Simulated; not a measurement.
# Al11Mn4, PBE: a self-consistent calculation at fixed positions

Program: an electronic-structure code (development build), plane waves with its own PAW datasets. The cell matches entry 2106101 of the Crystallography Open Database, at 1.011 times its volume per atom.

## Input

Lengths are in Å, energies in eV and positions fractional. Keys for the starting density, mixing and convergence are left out.

```yaml
crystal:
  lattice:
    - [5.114212, 0.0, 0.0]
    - [-2.31874, 8.605567, 0.0]
    - [-0.921331, -0.188679, 4.982055]
  atoms:
    - { symbol: Al, position: [0.7196, 0.3702, 0.1802] }
    - { symbol: Al, position: [0.2804, 0.6298, 0.8198] }
    - { symbol: Al, position: [0.0, 0.0, 0.0] }
    - { symbol: Al, position: [0.8932, 0.1242, 0.4833] }
    - { symbol: Al, position: [0.1068, 0.8758, 0.5167] }
    - { symbol: Mn, position: [0.85543, 0.39943, 0.69743] }
    - { symbol: Mn, position: [0.14457, 0.60057, 0.30257] }
    - { symbol: Al, position: [0.1705, 0.3214, 0.0547] }
    - { symbol: Al, position: [0.8295, 0.6786, 0.9453] }
    - { symbol: Al, position: [0.5327, 0.1255, 0.8439] }
    - { symbol: Al, position: [0.4673, 0.8745, 0.1561] }
    - { symbol: Mn, position: [0.38915, 0.13307, 0.33365] }
    - { symbol: Mn, position: [0.61085, 0.86693, 0.66635] }
    - { symbol: Al, position: [0.3316, 0.3717, 0.5738] }
    - { symbol: Al, position: [0.6684, 0.6283, 0.4262] }
kpoints:
  mp_grid: { grid: [4, 2, 4], shift: [0.5, 0.5, 0.0] }
magnetization:
  spin_polarized: false
scf:
  occupations: { method: fermi_dirac, width: 0.0325 }
  lower_state_search: "off"
hamiltonian:
  pseudopotentials: { kind: paw }
  xc: pbe
basis:
  ecutwfc: 420
```

## Result

- Free energy: -21511.5546 eV per cell, -1434.1036 eV per atom (its zero depends on the PAW datasets)
- Energy extrapolated to zero smearing: -21511.5363 eV per cell
- Valence electrons: 93
- k-points at the start of the run: 16
- Spin: not polarised

Electrons near each atom are the smooth valence density's integral over a sphere (radii in Å: Al 1.40, Mn 1.40). The spheres may overlap, only waves up to 11 Å⁻¹ are summed, and the values aren't ionic charges.

| Atom | Electrons |
|---|---|
| Al 1 | 2.37 |
| Al 2 | 2.37 |
| Al 3 | 2.35 |
| Al 4 | 2.23 |
| Al 5 | 2.23 |
| Mn 6 | 14.69 |
| Mn 7 | 14.69 |
| Al 8 | 2.36 |
| Al 9 | 2.36 |
| Al 10 | 2.24 |
| Al 11 | 2.24 |
| Mn 12 | 14.86 |
| Mn 13 | 14.86 |
| Al 14 | 2.37 |
| Al 15 | 2.37 |

Long-wave Fourier components of the smooth valence density, as the integral over the cell of the density times exp(-iG·r), in electrons:

| h k l | d, Å | Re | Im |
|---|---|---|---|
| 0 1 0 | 8.599 | -3.40 | 0.00 |
| 0 0 1 | 4.982 | -19.8 | 0.00 |
| 1 0 0 | 4.853 | -3.65 | 0.00 |
| 1 -1 0 | 4.800 | -23.4 | 0.00 |
| 0 1 -1 | 4.383 | 0.94 | 0.00 |
| 0 2 0 | 4.300 | 4.35 | 0.00 |
| 0 1 1 | 4.242 | -3.97 | 0.00 |
| 1 0 -1 | 3.851 | 33.6 | 0.00 |
| 1 1 0 | 3.819 | -23.3 | 0.00 |
| 1 -1 -1 | 3.776 | 20.8 | 0.00 |
| 1 -2 0 | 3.743 | 36.6 | 0.00 |
| 0 2 -1 | 3.318 | 35.8 | 0.00 |
| 1 1 -1 | 3.301 | -11.6 | 0.00 |
| 1 -1 1 | 3.207 | -7.23 | 0.00 |

This state isn't known to be the ground state. Spin polarisation was switched off, and a magnetic state may lie much lower.
